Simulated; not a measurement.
# Al2Na2F8Ag2O4Cu2, PBE: a self-consistent calculation at fixed positions

Program: an electronic-structure code (development build), plane waves with its own PAW datasets. The cell is a stack of two films. It was generated, and needn't be a real material.

## Input

Lengths are in Å, energies in eV and positions fractional. Keys for the starting density, mixing and convergence are left out.

```yaml
crystal:
  lattice:
    - [7.009745, -0.04988, 0.020976]
    - [0.799598, -3.197372, -0.099172]
    - [0.033158, 0.350653, 10.889422]
  atoms:
    - { symbol: Al, position: [0.322888, 0.701485, 0.067454] }
    - { symbol: Al, position: [0.664808, 0.537452, 0.344212] }
    - { symbol: Na, position: [0.115073, 0.303328, 0.346026] }
    - { symbol: Na, position: [0.881837, 0.915619, 0.067737] }
    - { symbol: F, position: [0.155547, 0.793407, 0.199468] }
    - { symbol: F, position: [0.832035, 0.444642, 0.480477] }
    - { symbol: F, position: [0.831012, 0.453334, 0.213304] }
    - { symbol: F, position: [0.158427, 0.788297, 0.491338] }
    - { symbol: F, position: [0.330671, 0.195686, 0.067334] }
    - { symbol: F, position: [0.654132, 0.052868, 0.343213] }
    - { symbol: F, position: [0.494692, 0.626209, 0.207488] }
    - { symbol: F, position: [0.493323, 0.611989, 0.483802] }
    - { symbol: Ag, position: [0.600023, 0.879441, 0.723117] }
    - { symbol: Ag, position: [0.540811, 0.411795, 0.915064] }
    - { symbol: O, position: [0.929535, 0.719738, 0.745139] }
    - { symbol: O, position: [0.870549, 0.231892, 0.936685] }
    - { symbol: O, position: [0.277226, 0.032668, 0.702837] }
    - { symbol: O, position: [0.215813, 0.564021, 0.897015] }
    - { symbol: Cu, position: [0.128697, 0.612289, 0.62876] }
    - { symbol: Cu, position: [0.070136, 0.13485, 0.822727] }
kpoints:
  mp_grid: { grid: [3, 6, 2], shift: [0.5, 0.0, 0.0] }
magnetization:
  spin_polarized: false
scf:
  occupations: { method: fermi_dirac }
  lower_state_search: "off"
hamiltonian:
  pseudopotentials: { kind: paw }
  xc: pbe
basis:
  ecutwfc: 420
```

## Result

- Free energy: -41215.1162 eV per cell, -2060.7558 eV per atom (its zero depends on the PAW datasets)
- Energy extrapolated to zero smearing: -41214.9376 eV per cell
- Valence electrons: 180
- k-points at the start of the run: 20
- Spin: not polarised

Electrons near each atom are the smooth valence density's integral over a sphere (radii in Å: Al 1.40, Na 1.40, F 0.96, Ag 1.40, O 0.95, Cu 1.40). The spheres may overlap, only waves up to 11 Å⁻¹ are summed, and the values aren't ionic charges.

| Atom | Electrons |
|---|---|
| Al 1 | 4.98 |
| Al 2 | 5.31 |
| Na 3 | 8.37 |
| Na 4 | 8.94 |
| F 5 | 6.77 |
| F 6 | 6.70 |
| F 7 | 6.79 |
| F 8 | 6.78 |
| F 9 | 6.93 |
| F 10 | 6.93 |
| F 11 | 6.78 |
| F 12 | 6.68 |
| Ag 13 | 17.93 |
| Ag 14 | 18.20 |
| O 15 | 5.56 |
| O 16 | 5.60 |
| O 17 | 5.54 |
| O 18 | 5.57 |
| Cu 19 | 19.58 |
| Cu 20 | 19.28 |

Long-wave Fourier components of the smooth valence density, as its integral over the cell times exp(-iG·r), in electrons:

| h k l | d, Å | Re | Im |
|---|---|---|---|
| 0 0 1 | 10.873 | 7.49 | 30.3 |
| 1 0 0 | 6.787 | 10.8 | -10.6 |
| 1 0 1 | 5.814 | 2.26 | 10.7 |
| 1 0 -1 | 5.702 | -17.1 | 0.11 |
| 0 0 2 | 5.436 | -16.3 | 7.78 |
| 1 0 2 | 4.288 | -15.9 | -5.73 |
| 1 0 -2 | 4.199 | 5.45 | 4.42 |
| 0 0 3 | 3.624 | -5.63 | 1.32 |
| 2 0 0 | 3.393 | 15.6 | -38.5 |
| 2 0 1 | 3.260 | 35.6 | 37.3 |
| 1 0 3 | 3.226 | 0.63 | 1.27 |
| 2 0 -1 | 3.220 | -16.5 | 5.78 |
| 1 1 0 | 3.210 | 9.90 | -2.00 |
| 0 1 0 | 3.187 | -9.25 | 7.04 |

This state isn't known to be the ground state.
